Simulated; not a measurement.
# CaN, a composed functional: a self-consistent calculation at fixed positions

Program: an electronic-structure code (development build), plane waves with its own PAW datasets. The system is an isolated atom, molecule or cluster in a periodic box.

## Input

Lengths are in Å, energies in eV and positions fractional. Keys for the starting density, mixing and convergence are left out.

```yaml
crystal:
  lattice:
    - [9.352276, 0.0, 0.0]
    - [0.0, 11.787756, 0.0]
    - [0.0, 0.0, 8.983991]
  atoms:
    - { symbol: Ca, position: [0.479975857, 0.368855178, 0.532695824], spin: -1.15 }
    - { symbol: "N", position: [0.520024143, 0.631144822, 0.467304176] }
kpoints:
  mp_grid: { grid: [1, 1, 1], shift: [0.0, 0.0, 0.0] }
magnetization:
  spin_polarized: true
scf:
  occupations: { method: gaussian, width: 0.0103 }
  lower_state_search: "off"
hamiltonian:
  pseudopotentials: { kind: paw }
  xc: { exchange: { rpw86: 0.44, b88: 0.56 }, correlation: pbe }
basis:
  ecutwfc: 420
```

## Result

- Free energy: -2208.3678 eV per cell, -1104.1839 eV per atom (its zero depends on the PAW datasets)
- Valence electrons: 15
- Spin: collinear
- Total spin moment of the cell: about -3.0 μB

Electrons near each atom are the smooth valence density's integral over a sphere (radii in Å: Ca 1.40, N 1.02). The spheres may overlap, only waves up to 11 Å⁻¹ are summed, and the values aren't ionic charges. The spin moments are the program's own, from other spheres that don't overlap.

| Atom | Electrons | Spin moment, μB |
|---|---|---|
| Ca 1 | 8.20 | -0.10 |
| N 2 | 4.15 | -2.24 |

Long-wave Fourier components of the smooth valence density, as its integral over the cell times exp(-iG·r), in electrons:

| h k l | d, Å | Re | Im |
|---|---|---|---|
| 0 1 0 | 11.788 | -9.65 | -2.97 |
| 1 0 0 | 9.352 | -13.8 | -0.48 |
| 0 0 1 | 8.984 | -13.5 | 0.78 |
| 1 1 0 | 7.327 | 7.72 | 2.92 |
| 1 -1 0 | 7.327 | 10.2 | -2.31 |
| 0 1 1 | 7.145 | 10.8 | 2.07 |
| 0 1 -1 | 7.145 | 6.79 | 3.05 |
| 1 0 1 | 6.479 | 12.9 | -0.27 |
| 1 0 -1 | 6.479 | 12.2 | 1.11 |
| 0 2 0 | 5.894 | -1.01 | 3.30 |
| 1 1 1 | 5.678 | -9.16 | -2.20 |
| 1 1 -1 | 5.678 | -5.01 | -2.97 |
| 1 -1 1 | 5.678 | -7.70 | 2.55 |
| 1 -1 -1 | 5.678 | -11.0 | 1.53 |

This state isn't known to be the ground state.
